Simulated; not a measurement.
# Br8Fe2, a composed functional: a self-consistent calculation at fixed positions

Program: an electronic-structure code (development build), plane waves with its own PAW datasets. The cell is a known structure type with other elements put in, at an estimated volume. It was generated, and needn't be a real material.

## Input

Lengths are in Å, energies in eV and positions fractional. Keys for the starting density, mixing and convergence are left out.

```yaml
crystal:
  lattice:
    - [-4.289078, 4.289078, 3.867656]
    - [4.289078, -4.289078, 3.867656]
    - [4.289078, 4.289078, -3.867656]
  atoms:
    - { symbol: Br, position: [0.361, 0.804, 0.557] }
    - { symbol: Br, position: [0.804, 0.747, 0.443] }
    - { symbol: Br, position: [0.747, 0.804, 0.943] }
    - { symbol: Br, position: [0.804, 0.361, 0.057] }
    - { symbol: Br, position: [0.639, 0.196, 0.443] }
    - { symbol: Br, position: [0.196, 0.639, 0.943] }
    - { symbol: Br, position: [0.253, 0.196, 0.057] }
    - { symbol: Br, position: [0.196, 0.253, 0.557] }
    - { symbol: Fe, position: [0.125, 0.875, 0.25] }
    - { symbol: Fe, position: [0.875, 0.125, 0.75] }
kpoints:
  mp_grid: { grid: [3, 3, 3], shift: [0.5, 0.5, 0.5] }
magnetization:
  spin_polarized: false
scf:
  occupations: { method: fermi_dirac, width: 0.1065 }
  lower_state_search: "off"
hamiltonian:
  pseudopotentials: { kind: paw }
  xc: { exchange: r2scan, correlation: pbesol }
basis:
  ecutwfc: 500
```

## Result

- Free energy: -31369.1537 eV per cell, -3136.9154 eV per atom (its zero depends on the PAW datasets)
- Energy extrapolated to zero smearing: -31368.8921 eV per cell
- Valence electrons: 88
- k-points at the start of the run: 6
- Spin: not polarised

Electrons near each atom are the smooth valence density's integral over a sphere (radii in Å: Br 1.40, Fe 1.40). The spheres may overlap, only waves up to 11 Å⁻¹ are summed, and the values aren't ionic charges.

| Atom | Electrons |
|---|---|
| Br 1 | 5.93 |
| Br 2 | 5.93 |
| Br 3 | 5.93 |
| Br 4 | 5.93 |
| Br 5 | 5.93 |
| Br 6 | 5.93 |
| Br 7 | 5.93 |
| Br 8 | 5.93 |
| Fe 9 | 14.85 |
| Fe 10 | 14.85 |

Long-wave Fourier components of the smooth valence density, as its integral over the cell times exp(-iG·r), in electrons:

| h k l | d, Å | Re | Im |
|---|---|---|---|
| 0 1 0 | 5.745 | 20.1 | 0.00 |
| 0 1 -1 | 5.745 | -20.1 | 0.00 |
| 1 0 0 | 5.745 | 20.1 | 0.00 |
| 1 0 -1 | 5.745 | 20.1 | 0.00 |
| 1 -1 1 | 4.289 | -30.2 | 0.00 |
| 1 -1 -1 | 4.289 | 30.2 | 0.00 |
| 2 -1 0 | 3.437 | -8.92 | 0.00 |
| 0 1 1 | 3.437 | 8.92 | 0.00 |
| 0 1 -2 | 3.437 | -8.92 | 0.00 |
| 1 0 1 | 3.437 | -8.92 | 0.00 |
| 1 0 -2 | 3.437 | -8.92 | 0.00 |
| 1 -2 0 | 3.437 | -8.92 | 0.00 |
| 1 -2 1 | 3.437 | -8.92 | 0.00 |
| 2 -1 -1 | 3.437 | 8.92 | 0.00 |

This state isn't known to be the ground state.
